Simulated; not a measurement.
# Sr2PtBrO2, PBE: a self-consistent calculation at fixed positions

Program: an electronic-structure code (development build), plane waves with its own PAW datasets. The cell is a known structure type with other elements put in, then strained and with its atoms displaced. It was generated, and needn't be a real material.

## Input

Lengths are in Å, energies in eV and positions fractional. Keys for the starting density, mixing and convergence are left out.

```yaml
crystal:
  lattice:
    - [2.022138, 3.480298, -0.023077]
    - [-1.963845, 3.446643, -0.024776]
    - [-1.979262, 1.072402, 9.41457]
  atoms:
    - { symbol: Sr, position: [0.83941, 0.485994, 0.231654] }
    - { symbol: Sr, position: [0.246741, 0.529569, 0.745481] }
    - { symbol: Pt, position: [0.486854, 0.95013, 0.507162] }
    - { symbol: Br, position: [0.041623, 0.940471, 0.01256] }
    - { symbol: O, position: [0.386839, 0.109689, 0.317281] }
    - { symbol: O, position: [0.545496, 0.909175, 0.675549] }
kpoints:
  mp_grid: { grid: [5, 5, 2], shift: [0.0, 0.0, 0.5] }
magnetization:
  spin_polarized: false
scf:
  occupations: { method: fermi_dirac }
  lower_state_search: "off"
hamiltonian:
  pseudopotentials: { kind: paw }
  xc: pbe
basis:
  ecutwfc: 420
```

## Result

- Free energy: -23531.9550 eV per cell, -3921.9925 eV per atom (its zero depends on the PAW datasets)
- Energy extrapolated to zero smearing: -23531.8636 eV per cell
- Valence electrons: 57
- k-points at the start of the run: 25
- Spin: not polarised

Electrons near each atom are the smooth valence density's integral over a sphere (radii in Å: Sr 1.40, Pt 1.40, Br 1.40, O 0.95). The spheres may overlap, only waves up to 11 Å⁻¹ are summed, and the values aren't ionic charges.

| Atom | Electrons |
|---|---|
| Sr 1 | 8.38 |
| Sr 2 | 8.17 |
| Pt 3 | 18.39 |
| Br 4 | 6.16 |
| O 5 | 5.89 |
| O 6 | 6.10 |

Long-wave Fourier components of the smooth valence density, as its integral over the cell times exp(-iG·r), in electrons:

| h k l | d, Å | Re | Im |
|---|---|---|---|
| 0 0 1 | 9.423 | -14.9 | 0.15 |
| 0 0 2 | 4.711 | -1.06 | -4.39 |
| 1 0 0 | 3.451 | -14.0 | -4.59 |
| 1 1 0 | 3.443 | -18.7 | -5.28 |
| 0 1 1 | 3.401 | -18.6 | -1.86 |
| 1 0 -1 | 3.384 | 13.4 | 5.71 |
| 1 1 1 | 3.353 | 9.47 | 7.74 |
| 0 1 0 | 3.339 | 11.7 | 5.03 |
| 0 0 3 | 3.141 | -0.63 | 1.16 |
| 1 1 -1 | 3.127 | 24.8 | 2.05 |
| 1 0 1 | 3.114 | 22.8 | -2.55 |
| 0 1 2 | 3.076 | 22.5 | 4.04 |
| 1 0 -2 | 2.971 | -9.07 | -0.47 |
| 0 1 -1 | 2.942 | -4.77 | -2.76 |

This state isn't known to be the ground state.
